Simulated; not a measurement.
# O3Sc2, PBE0: a self-consistent calculation at fixed positions

Program: an electronic-structure code (development build), plane waves with its own PAW datasets. The cell is a known structure type with other elements put in, at an estimated volume. It was generated, and needn't be a real material.

## Input

Lengths are in Å, energies in eV and positions fractional. Keys for the starting density, mixing and convergence are left out.

```yaml
crystal:
  lattice:
    - [1.791859, 3.103588, 0.0]
    - [-1.791859, 3.103588, 0.0]
    - [0.0, 0.0, 5.525765]
  atoms:
    - { symbol: O, position: [0.0, 0.0, 0.0] }
    - { symbol: O, position: [0.3333, 0.3334, 0.6488] }
    - { symbol: O, position: [0.6667, 0.6666, 0.3512] }
    - { symbol: Sc, position: [0.3333, 0.3334, 0.2422] }
    - { symbol: Sc, position: [0.6667, 0.6666, 0.7578] }
kpoints:
  mp_grid: { grid: [4, 4, 2], shift: [0, 0, 0] }
magnetization:
  spin_polarized: false
scf:
  occupations: { method: fermi_dirac }
hamiltonian:
  pseudopotentials: { kind: paw }
  xc: pbe0
basis:
  ecutwfc: 420
```

## Result

The hybrid ran on the mesh above. Its free energy and density were then corrected to a 6×6×3 mesh, by adding the change that a PBE run showed between the two meshes.

- Free energy: -5983.9673 eV per cell, -1196.7935 eV per atom (its zero depends on the PAW datasets)
- Valence electrons: 40
- k-points at the start of the run: 14
- Spin: not polarised

Electrons near each atom are the smooth valence density's integral over a sphere (radii in Å: O 0.95, Sc 1.40). The spheres may overlap, only waves up to 11 Å⁻¹ are summed, and the values aren't ionic charges.

| Atom | Electrons |
|---|---|
| O 1 | 5.64 |
| O 2 | 5.75 |
| O 3 | 5.75 |
| Sc 4 | 9.52 |
| Sc 5 | 9.52 |

Long-wave Fourier components of the smooth valence density, as the integral over the cell of the density times exp(-iG·r), in electrons:

| h k l | d, Å | Re | Im |
|---|---|---|---|
| 0 0 1 | 5.526 | -0.24 | 0.00 |
| 0 1 0 | 3.104 | -6.41 | 0.00 |
| 1 0 0 | 3.104 | -6.40 | 0.00 |
| 1 1 0 | 3.104 | -6.40 | 0.00 |
| 0 0 2 | 2.763 | -9.89 | 0.00 |
| 0 1 1 | 2.706 | 2.67 | 0.00 |
| 0 1 -1 | 2.706 | 10.4 | 0.00 |
| 1 0 1 | 2.706 | 2.66 | 0.00 |
| 1 0 -1 | 2.706 | 10.4 | 0.00 |
| 1 1 1 | 2.706 | 10.4 | 0.00 |
| 1 1 -1 | 2.706 | 2.66 | 0.00 |
| 0 1 2 | 2.064 | 2.33 | 0.00 |
| 0 1 -2 | 2.064 | 14.3 | 0.00 |
| 1 0 2 | 2.064 | 2.33 | 0.00 |

This state isn't known to be the ground state.
